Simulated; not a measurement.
# O4H8, PBE: a self-consistent calculation at fixed positions

Program: an electronic-structure code (development build), plane waves with its own PAW datasets. The cell matches entry 1566658 of the Crystallography Open Database, at 0.973 times its volume per atom.

## Input

Lengths are in Å, energies in eV and positions fractional. Keys for the starting density, mixing and convergence are left out.

```yaml
crystal:
  lattice:
    - [0.0, 4.635074, 0.0]
    - [4.635074, 0.0, 0.0]
    - [2.317537, 2.317537, -3.37031]
  atoms:
    - { symbol: O, position: [0.3549, 0.1049, 0.7902] }
    - { symbol: O, position: [0.1049, 0.3549, 0.2902] }
    - { symbol: O, position: [0.6451, 0.8951, 0.2098] }
    - { symbol: O, position: [0.8951, 0.6451, 0.7098] }
    - { symbol: H, position: [0.6069, 0.1932, 0.6136] }
    - { symbol: H, position: [0.1932, 0.2795, 0.1136] }
    - { symbol: H, position: [0.2795, 0.1932, 0.6136] }
    - { symbol: H, position: [0.1932, 0.6069, 0.1136] }
    - { symbol: H, position: [0.3931, 0.8068, 0.3864] }
    - { symbol: H, position: [0.8068, 0.3931, 0.8864] }
    - { symbol: H, position: [0.7205, 0.8068, 0.3864] }
    - { symbol: H, position: [0.8068, 0.7205, 0.8864] }
kpoints:
  mp_grid: { grid: [5, 5, 5], shift: [0.0, 0.0, 0.0] }
magnetization:
  spin_polarized: false
scf:
  occupations: { method: fermi_dirac }
  lower_state_search: "off"
hamiltonian:
  pseudopotentials: { kind: paw }
  xc: pbe
basis:
  ecutwfc: 420
```

## Result

- Free energy: -2398.5073 eV per cell, -199.8756 eV per atom (its zero depends on the PAW datasets)
- Energy extrapolated to zero smearing: -2398.5073 eV per cell
- Valence electrons: 32
- k-points at the start of the run: 18
- Spin: not polarised

Electrons near each atom are the smooth valence density's integral over a sphere (radii in Å: O 0.95, H 0.66). The spheres may overlap, only waves up to 11 Å⁻¹ are summed, and the values aren't ionic charges.

| Atom | Electrons |
|---|---|
| O 1 | 6.02 |
| O 2 | 6.02 |
| O 3 | 6.02 |
| O 4 | 6.02 |
| H 5 | 1.06 |
| H 6 | 1.06 |
| H 7 | 1.06 |
| H 8 | 1.06 |
| H 9 | 1.06 |
| H 10 | 1.06 |
| H 11 | 1.06 |
| H 12 | 1.06 |

Long-wave Fourier components of the smooth valence density, as the integral over the cell of the density times exp(-iG·r), in electrons:

| h k l | d, Å | Re | Im |
|---|---|---|---|
| 0 1 0 | 3.819 | 1.44 | 0.00 |
| 0 1 1 | 3.819 | 1.44 | 0.00 |
| 1 0 0 | 3.819 | 1.44 | 0.00 |
| 1 0 1 | 3.819 | -1.44 | 0.00 |
| 1 1 0 | 2.350 | -15.5 | 0.00 |
| 1 1 2 | 2.350 | 15.5 | 0.00 |
| 1 -1 1 | 2.350 | 15.5 | 0.00 |
| 1 -1 -1 | 2.350 | -15.5 | 0.00 |
| 0 2 1 | 2.317 | 15.5 | 0.00 |
| 2 0 1 | 2.317 | -15.5 | 0.00 |
| 0 1 2 | 2.022 | 1.70 | 0.00 |
| 0 1 -1 | 2.022 | 1.70 | 0.00 |
| 1 0 2 | 2.022 | 1.70 | 0.00 |
| 1 0 -1 | 2.022 | -1.70 | 0.00 |

This state isn't known to be the ground state.
